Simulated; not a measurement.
# Zn2N6Ca6, PBE: a self-consistent calculation at fixed positions

Program: an electronic-structure code (development build), plane waves with its own PAW datasets. The cell is a known structure type with other elements put in, at an estimated volume. It was generated, and needn't be a real material.

## Input

Lengths are in Å, energies in eV and positions fractional. Keys for the starting density, mixing and convergence are left out.

```yaml
crystal:
  lattice:
    - [4.301017, 5.225252, 0.0]
    - [4.301017, -5.225252, 0.0]
    - [0.0, 0.0, -5.098396]
  atoms:
    - { symbol: Zn, position: [0.3028, 0.6972, 0.75] }
    - { symbol: Zn, position: [0.6972, 0.3028, 0.25] }
    - { symbol: "N", position: [0.127, 0.873, 0.75] }
    - { symbol: "N", position: [0.873, 0.127, 0.25] }
    - { symbol: "N", position: [0.1826, 0.4332, 0.75] }
    - { symbol: "N", position: [0.8174, 0.5668, 0.25] }
    - { symbol: "N", position: [0.4332, 0.1826, 0.25] }
    - { symbol: "N", position: [0.5668, 0.8174, 0.75] }
    - { symbol: Ca, position: [0.1085, 0.8915, 0.25] }
    - { symbol: Ca, position: [0.8915, 0.1085, 0.75] }
    - { symbol: Ca, position: [0.598, 0.8298, 0.25] }
    - { symbol: Ca, position: [0.402, 0.1702, 0.75] }
    - { symbol: Ca, position: [0.8298, 0.598, 0.75] }
    - { symbol: Ca, position: [0.1702, 0.402, 0.25] }
kpoints:
  mp_grid: { grid: [3, 3, 4], shift: [0.0, 0.0, 0.0] }
magnetization:
  spin_polarized: false
scf:
  occupations: { method: cold, width: 0.0565 }
  lower_state_search: "off"
hamiltonian:
  pseudopotentials: { kind: paw }
  xc: pbe
total_charge: 2
basis:
  ecutwfc: 420
```

## Result

- Free energy: -19864.0128 eV per cell, -1418.8581 eV per atom (its zero depends on the PAW datasets)
- Energy extrapolated to zero smearing: -19864.0145 eV per cell
- Valence electrons: 112
- k-points at the start of the run: 12
- Spin: not polarised

Electrons near each atom are the smooth valence density's integral over a sphere (radii in Å: Zn 1.40, N 1.02, Ca 1.40). The spheres may overlap, only waves up to 11 Å⁻¹ are summed, and the values aren't ionic charges.

| Atom | Electrons |
|---|---|
| Zn 1 | 12.49 |
| Zn 2 | 12.49 |
| N 3 | 4.74 |
| N 4 | 4.74 |
| N 5 | 4.68 |
| N 6 | 4.68 |
| N 7 | 4.68 |
| N 8 | 4.68 |
| Ca 9 | 8.48 |
| Ca 10 | 8.48 |
| Ca 11 | 8.46 |
| Ca 12 | 8.46 |
| Ca 13 | 8.46 |
| Ca 14 | 8.46 |

Long-wave Fourier components of the smooth valence density, as its integral over the cell times exp(-iG·r), in electrons:

| h k l | d, Å | Re | Im |
|---|---|---|---|
| 0 1 0 | 6.641 | 2.39 | 0.00 |
| 1 0 0 | 6.641 | 2.39 | 0.00 |
| 1 -1 0 | 5.225 | -9.64 | 0.00 |
| 1 1 0 | 4.301 | 3.49 | 0.00 |
| 0 1 1 | 4.044 | -15.7 | 0.00 |
| 0 1 -1 | 4.044 | 15.7 | 0.00 |
| 1 0 1 | 4.044 | 15.7 | 0.00 |
| 1 0 -1 | 4.044 | -15.7 | 0.00 |
| 1 -1 1 | 3.649 | -6.24 | 0.00 |
| 1 -1 -1 | 3.649 | 6.24 | 0.00 |
| 0 2 0 | 3.321 | -13.8 | 0.00 |
| 2 0 0 | 3.321 | -13.8 | 0.00 |
| 1 -2 0 | 3.229 | 10.2 | 0.00 |
| 2 -1 0 | 3.229 | 10.2 | 0.00 |

This state isn't known to be the ground state.
